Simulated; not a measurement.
# Ta3B4, r2SCAN: a self-consistent calculation at fixed positions

Program: an electronic-structure code (development build), plane waves with its own PAW datasets. The cell matches entry 1511517 of the Crystallography Open Database, at 1.040 times its volume per atom.

## Input

Lengths are in Å, energies in eV and positions fractional. Keys for the starting density, mixing and convergence are left out.

```yaml
crystal:
  lattice:
    - [-1.66657931, 7.09182685, 1.58552986]
    - [1.66657931, -7.09182685, 1.58552986]
    - [1.66657931, 7.09182685, -1.58552986]
  atoms:
    - { symbol: Ta, position: [0.5, 0.5, 0.0] }
    - { symbol: B, position: [0.375, 0.0, 0.375] }
    - { symbol: B, position: [0.625, 0.0, 0.625] }
    - { symbol: Ta, position: [0.18, 0.0, 0.18] }
    - { symbol: Ta, position: [0.82, 0.0, 0.82] }
    - { symbol: B, position: [0.944, 0.5, 0.444] }
    - { symbol: B, position: [0.056, 0.5, 0.556] }
kpoints:
  mp_grid: { grid: [6, 8, 6], shift: [0.0, 0.0, 0.5] }
magnetization:
  spin_polarized: false
scf:
  occupations: { method: methfessel_paxton, width: 0.0112 }
hamiltonian:
  pseudopotentials: { kind: paw }
  xc: r2scan
basis:
  ecutwfc: 500
```

## Result

- Free energy: -30464.3127 eV per cell, -4352.0447 eV per atom (its zero depends on the PAW datasets)
- Energy extrapolated to zero smearing: -30464.3127 eV per cell
- Valence electrons: 51
- k-points at the start of the run: 144
- Spin: not polarised

Electrons near each atom are the smooth valence density's integral over a sphere (radii in Å: Ta 1.40, B 1.15). The spheres may overlap, only waves up to 11 Å⁻¹ are summed, and the values aren't ionic charges.

| Atom | Electrons |
|---|---|
| Ta 1 | 11.62 |
| B 2 | 3.17 |
| B 3 | 3.17 |
| Ta 4 | 11.37 |
| Ta 5 | 11.37 |
| B 6 | 3.55 |
| B 7 | 3.55 |

Long-wave Fourier components of the smooth valence density, as its integral over the cell times exp(-iG·r), in electrons:

| h k l | d, Å | Re | Im |
|---|---|---|---|
| 1 -1 1 | 7.092 | 0.81 | 0.00 |
| 2 -2 2 | 3.546 | 1.97 | 0.00 |
| 0 0 1 | 3.245 | 8.19 | 0.00 |
| 1 -1 0 | 3.245 | 8.19 | 0.00 |
| 0 1 -1 | 3.095 | -0.31 | 0.00 |
| 1 0 0 | 3.095 | -0.30 | 0.00 |
| 1 -1 2 | 2.724 | -4.96 | 0.00 |
| 2 -2 1 | 2.724 | -4.96 | 0.00 |
| 1 -2 2 | 2.634 | -13.5 | 0.00 |
| 2 -1 1 | 2.634 | -13.5 | 0.00 |
| 3 -3 3 | 2.364 | 12.0 | 0.00 |
| 0 1 0 | 2.297 | 4.26 | 0.00 |
| 1 0 -1 | 2.297 | 4.27 | 0.00 |
| 0 1 -2 | 2.186 | -10.4 | 0.00 |

This state isn't known to be the ground state.
